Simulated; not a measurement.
# Si2Ni2YCuPt, r2SCAN: a self-consistent calculation at fixed positions

Program: an electronic-structure code (development build), plane waves with its own PAW datasets. The cell is a stack of two films. It was generated, and needn't be a real material.

## Input

Lengths are in Å, energies in eV and positions fractional. Keys for the starting density, mixing and convergence are left out.

```yaml
crystal:
  lattice:
    - [3.764272, 0.057064, 0.032191]
    - [-0.074367, -3.847879, 0.048868]
    - [0.078568, -0.119634, 9.391775]
  atoms:
    - { symbol: Si, position: [0.492551, 0.447701, 0.350976] }
    - { symbol: Si, position: [0.47271, 0.47989, 0.058849] }
    - { symbol: Ni, position: [0.523543, 0.991109, 0.485761] }
    - { symbol: Ni, position: [0.967766, 0.472571, 0.470988] }
    - { symbol: "Y", position: [0.008313, 0.995856, 0.194861] }
    - { symbol: Cu, position: [0.918001, 0.106256, 0.865424] }
    - { symbol: Pt, position: [0.439383, 0.639851, 0.670211] }
kpoints:
  mp_grid: { grid: [5, 5, 2], shift: [0.0, 0.0, 0.5] }
magnetization:
  spin_polarized: false
scf:
  occupations: { method: gaussian, width: 0.0374 }
  lower_state_search: "off"
hamiltonian:
  pseudopotentials: { kind: paw }
  xc: r2scan
basis:
  ecutwfc: 500
```

## Result

- Free energy: -35994.1419 eV per cell, -5142.0203 eV per atom (its zero depends on the PAW datasets)
- Energy extrapolated to zero smearing: -35994.1390 eV per cell
- Valence electrons: 92
- k-points at the start of the run: 25
- Spin: not polarised

Electrons near each atom are the smooth valence density's integral over a sphere (radii in Å: Si 1.40, Ni 1.38, Y 1.40, Cu 1.40, Pt 1.40). The spheres may overlap, only waves up to 11 Å⁻¹ are summed, and the values aren't ionic charges.

| Atom | Electrons |
|---|---|
| Si 1 | 3.90 |
| Si 2 | 3.08 |
| Ni 3 | 18.07 |
| Ni 4 | 17.82 |
| Y 5 | 8.88 |
| Cu 6 | 17.94 |
| Pt 7 | 16.86 |

Long-wave Fourier components of the smooth valence density, as its integral over the cell times exp(-iG·r), in electrons:

| h k l | d, Å | Re | Im |
|---|---|---|---|
| 0 0 1 | 9.388 | -25.9 | 10.5 |
| 0 0 2 | 4.694 | 15.8 | 8.69 |
| 0 1 0 | 3.845 | 7.50 | -2.23 |
| 1 0 0 | 3.762 | 4.68 | 7.51 |
| 0 1 1 | 3.591 | 11.1 | -9.80 |
| 0 1 -1 | 3.527 | 15.0 | -8.65 |
| 1 0 1 | 3.514 | 14.9 | -3.27 |
| 1 0 -1 | 3.471 | 17.7 | 7.05 |
| 0 0 3 | 3.130 | -29.1 | -2.04 |
| 0 1 2 | 3.013 | 15.8 | 6.31 |
| 1 0 2 | 2.961 | -13.4 | 25.6 |
| 0 1 -2 | 2.938 | -18.1 | -16.0 |
| 1 0 -2 | 2.911 | 10.7 | -13.7 |
| 1 -1 0 | 2.737 | -11.4 | 24.0 |

This state isn't known to be the ground state.
